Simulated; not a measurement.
# MnCo, PBE: a self-consistent calculation at fixed positions

Program: an electronic-structure code (development build), plane waves with its own PAW datasets. The cell is a known structure type with other elements put in, at an estimated volume. It was generated, and needn't be a real material.

## Input

Lengths are in Å, energies in eV and positions fractional. Keys for the starting density, mixing and convergence are left out.

```yaml
crystal:
  lattice:
    - [2.66188349, 0.0, 0.0]
    - [-1.33094174, 2.30525872, 0.0]
    - [0.0, 0.0, 4.31225125]
  atoms:
    - { symbol: Mn, position: [0.333333333, 0.666666667, 0.25], spin: 4.2, spin_axis: [0.0, 0.0, 1.0] }
    - { symbol: Co, position: [0.666666667, 0.333333333, 0.75], spin: 2.8, spin_axis: [0.86503, 0.0, 0.50172] }
kpoints:
  mp_grid: { grid: [8, 8, 4], shift: [0.0, 0.0, 0.5] }
magnetization:
  noncollinear: true
  spin_orbit: false
scf:
  occupations: { method: fermi_dirac, width: 0.0447 }
hamiltonian:
  pseudopotentials: { kind: paw }
  xc: pbe
basis:
  ecutwfc: 420
```

## Result

The moments were held by a constraint that the input above leaves out: spin_locking {"lock_directions": true}.

- Free energy: -9024.2630 eV per cell, -4512.1315 eV per atom (its zero depends on the PAW datasets)
- Energy extrapolated to zero smearing: -9024.2522 eV per cell
- Valence electrons: 32
- k-points at the start of the run: 20
- Spin: spinor wavefunctions
- Total spin moment of the cell: about (1.4, 0.0, 4.2) μB

Electrons near each atom are the smooth valence density's integral over a sphere (radii in Å: Mn 1.40, Co 1.39). The spheres may overlap, only waves up to 11 Å⁻¹ are summed, and the values aren't ionic charges. The spin moments are the program's own, under a smooth weight round each atom that overlaps its neighbours', so an atom can show some of a neighbour's spin and they needn't add up to the total.

| Atom | Electrons | Spin moment (x, y, z), μB |
|---|---|---|
| Mn 1 | 14.53 | 0.00, 0.00, 3.07 |
| Co 2 | 16.61 | 1.44, 0.00, 0.88 |

Long-wave Fourier components of the smooth valence density, as its integral over the cell times exp(-iG·r), in electrons:

| h k l | d, Å | Re | Im |
|---|---|---|---|
| 0 0 1 | 4.312 | 0.00 | 2.17 |
| 0 1 0 | 2.305 | -9.62 | -1.85 |
| 1 0 0 | 2.305 | -9.62 | 1.85 |
| 1 -1 0 | 2.305 | -9.62 | -1.85 |
| 0 0 2 | 2.156 | -18.1 | 0.00 |
| 0 1 1 | 2.033 | 14.9 | -1.00 |
| 0 1 -1 | 2.033 | -14.9 | 1.00 |
| 1 0 1 | 2.033 | -14.9 | -1.00 |
| 1 0 -1 | 2.033 | 14.9 | 1.00 |
| 1 -1 1 | 2.033 | 14.9 | -1.00 |
| 1 -1 -1 | 2.033 | -14.9 | 1.00 |
| 0 1 2 | 1.575 | 6.60 | 1.62 |
| 0 1 -2 | 1.575 | 6.60 | 1.62 |
| 1 0 2 | 1.575 | 6.60 | -1.62 |
